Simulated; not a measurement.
# Lu2Cl2O2, a composed functional: a self-consistent calculation at fixed positions

Program: an electronic-structure code (development build), plane waves with its own PAW datasets. The cell is a known structure type with other elements put in, at an estimated volume. It was generated, and needn't be a real material.

## Input

Lengths are in Å, energies in eV and positions fractional. Keys for the starting density, mixing and convergence are left out.

```yaml
crystal:
  lattice:
    - [3.619414, 0.0, 0.0]
    - [0.0, 3.619414, 0.0]
    - [0.0, 0.0, 8.031818]
  atoms:
    - { symbol: Lu, position: [0.75, 0.75, 0.36724] }
    - { symbol: Lu, position: [0.25, 0.25, 0.63276] }
    - { symbol: Cl, position: [0.25, 0.25, 0.1718] }
    - { symbol: Cl, position: [0.75, 0.75, 0.8282] }
    - { symbol: O, position: [0.75, 0.25, 0.5] }
    - { symbol: O, position: [0.25, 0.75, 0.5] }
kpoints:
  mp_grid: { grid: [5, 5, 3], shift: [0.5, 0.5, 0.0] }
magnetization:
  spin_polarized: false
scf:
  occupations: { method: fermi_dirac }
  lower_state_search: "off"
hamiltonian:
  pseudopotentials: { kind: paw }
  xc: { exchange: r2scan, correlation: pbe }
basis:
  ecutwfc: 500
```

## Result

- Free energy: -32802.2834 eV per cell, -5467.0472 eV per atom (its zero depends on the PAW datasets)
- Energy extrapolated to zero smearing: -32802.2834 eV per cell
- Valence electrons: 76
- k-points at the start of the run: 12
- Spin: not polarised

Electrons near each atom are the smooth valence density's integral over a sphere (radii in Å: Lu 1.40, Cl 1.28, O 0.95). The spheres may overlap, only waves up to 11 Å⁻¹ are summed, and the values aren't ionic charges.

| Atom | Electrons |
|---|---|
| Lu 1 | 23.27 |
| Lu 2 | 23.27 |
| Cl 3 | 6.27 |
| Cl 4 | 6.27 |
| O 5 | 5.96 |
| O 6 | 5.96 |

Long-wave Fourier components of the smooth valence density, as the integral over the cell of the density times exp(-iG·r), in electrons:

| h k l | d, Å | Re | Im |
|---|---|---|---|
| 0 0 1 | 8.032 | -36.9 | 0.00 |
| 0 0 2 | 4.016 | 1.46 | 0.00 |
| 0 1 1 | 3.300 | 19.6 | 0.00 |
| 0 1 -1 | 3.300 | -19.6 | 0.00 |
| 1 0 1 | 3.300 | 19.6 | 0.00 |
| 1 0 -1 | 3.300 | -19.6 | 0.00 |
| 0 1 2 | 2.689 | -37.1 | 0.00 |
| 0 1 -2 | 2.689 | 37.1 | 0.00 |
| 1 0 2 | 2.689 | -37.1 | 0.00 |
| 1 0 -2 | 2.689 | 37.1 | 0.00 |
| 0 0 3 | 2.677 | 11.6 | 0.00 |
| 1 1 0 | 2.559 | -28.2 | 0.00 |
| 1 -1 0 | 2.559 | 28.2 | 0.00 |
| 1 1 1 | 2.438 | 10.1 | 0.00 |

This state isn't known to be the ground state.
